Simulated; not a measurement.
# HgSb2F12, a composed functional: a self-consistent calculation at fixed positions

Program: an electronic-structure code (development build), plane waves with its own PAW datasets. The cell is a known structure type with other elements put in, at an estimated volume. It was generated, and needn't be a real material.

## Input

Lengths are in Å, energies in eV and positions fractional. Keys for the starting density, mixing and convergence are left out.

```yaml
crystal:
  lattice:
    - [5.278424, 0.0, 0.0]
    - [2.309159, 5.01816, 0.0]
    - [0.151714, 2.328811, 8.557958]
  atoms:
    - { symbol: Hg, position: [0.5, 0.5, 0.5] }
    - { symbol: Sb, position: [0.73221, 0.01298, 0.234] }
    - { symbol: Sb, position: [0.26779, 0.98702, 0.766] }
    - { symbol: F, position: [0.3479, 0.2279, 0.2258] }
    - { symbol: F, position: [0.6521, 0.7721, 0.7742] }
    - { symbol: F, position: [0.7739, 0.2253, 0.3719] }
    - { symbol: F, position: [0.2261, 0.7747, 0.6281] }
    - { symbol: F, position: [0.6906, 0.773, 0.1338] }
    - { symbol: F, position: [0.3094, 0.227, 0.8662] }
    - { symbol: F, position: [0.7935, 0.2401, 0.0606] }
    - { symbol: F, position: [0.2065, 0.7599, 0.9394] }
    - { symbol: F, position: [0.6922, 0.7728, 0.431] }
    - { symbol: F, position: [0.3078, 0.2272, 0.569] }
    - { symbol: F, position: [0.1209, 0.792, 0.2899] }
    - { symbol: F, position: [0.8791, 0.208, 0.7101] }
kpoints:
  mp_grid: { grid: [4, 4, 2], shift: [0.5, 0.0, 0.0] }
magnetization:
  spin_polarized: false
scf:
  occupations: { method: fermi_dirac, width: 0.0529 }
  lower_state_search: "off"
hamiltonian:
  pseudopotentials: { kind: paw }
  xc: { exchange: r2scan, correlation: pbe }
basis:
  ecutwfc: 500
```

## Result

- Free energy: -36541.0334 eV per cell, -2436.0689 eV per atom (its zero depends on the PAW datasets)
- Energy extrapolated to zero smearing: -36541.0334 eV per cell
- Valence electrons: 134
- k-points at the start of the run: 16
- Spin: not polarised

Electrons near each atom are the smooth valence density's integral over a sphere (radii in Å: Hg 1.40, Sb 1.40, F 0.96). The spheres may overlap, only waves up to 11 Å⁻¹ are summed, and the values aren't ionic charges.

| Atom | Electrons |
|---|---|
| Hg 1 | 18.48 |
| Sb 2 | 14.27 |
| Sb 3 | 14.27 |
| F 4 | 6.78 |
| F 5 | 6.78 |
| F 6 | 6.80 |
| F 7 | 6.80 |
| F 8 | 6.79 |
| F 9 | 6.79 |
| F 10 | 6.78 |
| F 11 | 6.78 |
| F 12 | 6.80 |
| F 13 | 6.80 |
| F 14 | 6.79 |
| F 15 | 6.79 |

Long-wave Fourier components of the smooth valence density, as its integral over the cell times exp(-iG·r), in electrons:

| h k l | d, Å | Re | Im |
|---|---|---|---|
| 0 0 1 | 8.558 | -17.0 | 0.00 |
| 0 1 0 | 4.842 | 18.0 | 0.00 |
| 0 1 1 | 4.787 | 15.1 | 0.00 |
| 1 0 0 | 4.772 | -20.5 | 0.00 |
| 1 1 0 | 4.490 | 14.8 | 0.00 |
| 1 0 -1 | 4.352 | -15.1 | 0.00 |
| 0 0 2 | 4.279 | -13.2 | 0.00 |
| 1 1 1 | 4.251 | 14.9 | 0.00 |
| 1 0 1 | 4.006 | 43.0 | 0.00 |
| 0 1 -1 | 3.808 | 16.3 | 0.00 |
| 1 1 -1 | 3.748 | -40.6 | 0.00 |
| 0 1 2 | 3.729 | -39.9 | 0.00 |
| 1 1 2 | 3.364 | 16.9 | 0.00 |
| 1 0 -2 | 3.352 | -15.9 | 0.00 |

This state isn't known to be the ground state.
